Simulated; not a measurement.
# Co2Ta, PBE with spin-orbit coupling: a self-consistent calculation at fixed positions

Program: an electronic-structure code (development build), plane waves with its own PAW datasets. The cell is a known structure type with other elements put in, at an estimated volume, with no exact symmetry. It was generated, and needn't be a real material.

## Input

Lengths are in Å, energies in eV and positions fractional. Keys for the starting density, mixing and convergence are left out.

```yaml
crystal:
  lattice:
    - [0.013554, 3.134391, -0.008833]
    - [3.147444, 0.013554, 0.009965]
    - [1.567963, 1.585084, -4.000992]
  atoms:
    - { symbol: Co, position: [0.387998, 0.384493, 0.380033], spin: 2.34, spin_axis: [0.32414, -0.65009, 0.68725] }
    - { symbol: Co, position: [0.684446, 0.667209, 0.661373], spin: 2.34, spin_axis: [-0.5238, -0.83064, 0.18885] }
    - { symbol: Ta, position: [0.929435, 0.990229, 0.979137] }
kpoints:
  mp_grid: { grid: [6, 6, 5], shift: [0.5, 0.0, 0.0] }
magnetization:
  noncollinear: true
  spin_orbit: true
scf:
  occupations: { method: fermi_dirac }
hamiltonian:
  pseudopotentials: { kind: paw_fr }
  xc: pbe
basis:
  ecutwfc: 420
```

## Result

The moments were held by a constraint that the input above leaves out: spin_locking {"lock_directions": true}.

- Free energy: -20207.0035 eV per cell, -6735.6678 eV per atom (its zero depends on the PAW datasets)
- Energy extrapolated to zero smearing: -20206.9385 eV per cell
- Valence electrons: 47
- k-points at the start of the run: 180
- Spin: spinor wavefunctions
- Total spin moment of the cell: about (0.1, -0.6, 0.6) μB

Electrons near each atom are the smooth valence density's integral over a sphere (radii in Å: Co 1.39, Ta 1.40). The spheres may overlap, only waves up to 11 Å⁻¹ are summed, and the values aren't ionic charges. The spin moments are the program's own, under a smooth weight round each atom that overlaps its neighbours', so an atom can show some of a neighbour's spin and they needn't add up to the total.

| Atom | Electrons | Spin moment (x, y, z), μB |
|---|---|---|
| Co 1 | 17.15 | 0.24, -0.49, 0.51 |
| Co 2 | 17.28 | -0.10, -0.18, 0.05 |
| Ta 3 | 11.51 | 0.00, 0.03, -0.02 |

Long-wave Fourier components of the smooth valence density, as its integral over the cell times exp(-iG·r), in electrons:

| h k l | d, Å | Re | Im |
|---|---|---|---|
| 0 0 1 | 4.002 | -9.31 | 3.50 |
| 0 1 0 | 2.935 | -9.21 | 2.96 |
| 1 0 1 | 2.924 | -0.34 | 5.60 |
| 0 1 1 | 2.923 | 1.46 | 2.65 |
| 1 0 0 | 2.913 | -8.76 | 6.11 |
| 1 1 1 | 2.231 | 19.8 | -6.90 |
| 1 -1 0 | 2.211 | 24.5 | 0.20 |
| 0 1 -1 | 2.041 | 22.9 | -0.86 |
| 1 0 2 | 2.037 | 18.2 | -5.92 |
| 0 1 2 | 2.029 | 18.9 | -5.89 |
| 1 0 -1 | 2.026 | 22.5 | -0.78 |
| 0 0 2 | 2.001 | -0.39 | 1.89 |
| 1 1 0 | 1.949 | -1.38 | 3.29 |
| 1 1 2 | 1.948 | -11.0 | 12.5 |
